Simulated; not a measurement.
# Ge6Nd3Rh6, PBE: a self-consistent calculation at fixed positions

Program: an electronic-structure code (development build), plane waves with its own PAW datasets. The cell is a slab in vacuum. It was generated, and needn't be a real material.

## Input

Lengths are in Å, energies in eV and positions fractional. Keys for the starting density, mixing and convergence are left out.

```yaml
crystal:
  lattice:
    - [5.875168, 0.0, 0.0]
    - [1.443739, 3.837105, 0.0]
    - [0.0, 0.0, 23.193942]
  atoms:
    - { symbol: Ge, position: [0.305451, 0.39398, 0.097589] }
    - { symbol: Ge, position: [0.709654, 0.059744, 0.256852] }
    - { symbol: Ge, position: [0.003947, 0.016924, 0.427378] }
    - { symbol: Ge, position: [0.967045, 0.459063, 0.125763] }
    - { symbol: Ge, position: [0.231438, 0.336875, 0.297211] }
    - { symbol: Ge, position: [0.502226, 0.22328, 0.452212] }
    - { symbol: Nd, position: [0.023839, 0.00285, 0.034007] }
    - { symbol: Nd, position: [0.290459, 0.919204, 0.179438] }
    - { symbol: Nd, position: [0.530411, 0.756819, 0.35752] }
    - { symbol: Rh, position: [0.619161, 0.636101, 0.06515] }
    - { symbol: Rh, position: [0.946687, 0.525226, 0.225051] }
    - { symbol: Rh, position: [0.17442, 0.380185, 0.411502] }
    - { symbol: Rh, position: [0.713136, 0.08315, 0.151858] }
    - { symbol: Rh, position: [0.98921, 0.980691, 0.327597] }
    - { symbol: Rh, position: [0.325001, 0.815318, 0.472699] }
kpoints:
  mp_grid: { grid: [4, 5, 1], shift: [0.5, 0.0, 0.0] }
magnetization:
  spin_polarized: false
scf:
  occupations: { method: fermi_dirac }
  lower_state_search: "off"
hamiltonian:
  pseudopotentials: { kind: paw }
  xc: pbe
basis:
  ecutwfc: 420
```

## Result

- Free energy: -86175.1410 eV per cell, -5745.0094 eV per atom (its zero depends on the PAW datasets)
- Energy extrapolated to zero smearing: -86174.2158 eV per cell
- Valence electrons: 228
- k-points at the start of the run: 10
- Spin: not polarised

Electrons near each atom are the smooth valence density's integral over a sphere (radii in Å: Ge 1.40, Nd 1.40, Rh 1.40). The spheres may overlap, only waves up to 11 Å⁻¹ are summed, and the values aren't ionic charges.

| Atom | Electrons |
|---|---|
| Ge 1 | 13.69 |
| Ge 2 | 13.46 |
| Ge 3 | 14.23 |
| Ge 4 | 14.08 |
| Ge 5 | 13.33 |
| Ge 6 | 13.93 |
| Nd 7 | 11.63 |
| Nd 8 | 11.75 |
| Nd 9 | 11.64 |
| Rh 10 | 16.23 |
| Rh 11 | 16.62 |
| Rh 12 | 17.14 |
| Rh 13 | 16.41 |
| Rh 14 | 16.53 |
| Rh 15 | 16.83 |

Long-wave Fourier components of the smooth valence density, as its integral over the cell times exp(-iG·r), in electrons:

| h k l | d, Å | Re | Im |
|---|---|---|---|
| 0 0 1 | 23.194 | -9.52 | -145 |
| 0 0 2 | 11.597 | 3.65 | -0.90 |
| 0 0 3 | 7.731 | -16.5 | -60.5 |
| 0 0 4 | 5.798 | -12.5 | 10.5 |
| 1 0 0 | 5.499 | 17.8 | -15.5 |
| 1 0 1 | 5.351 | 4.57 | 9.95 |
| 1 0 -1 | 5.351 | 6.18 | 49.4 |
| 1 0 2 | 4.969 | 4.46 | -16.4 |
| 1 0 -2 | 4.969 | -43.1 | -26.6 |
| 0 0 5 | 4.639 | -13.2 | -31.9 |
| 1 0 3 | 4.481 | -7.56 | 11.4 |
| 1 0 -3 | 4.481 | 33.7 | -7.71 |
| 1 0 4 | 3.990 | 5.74 | 3.40 |
| 1 0 -4 | 3.990 | -12.0 | 1.88 |

This state isn't known to be the ground state.
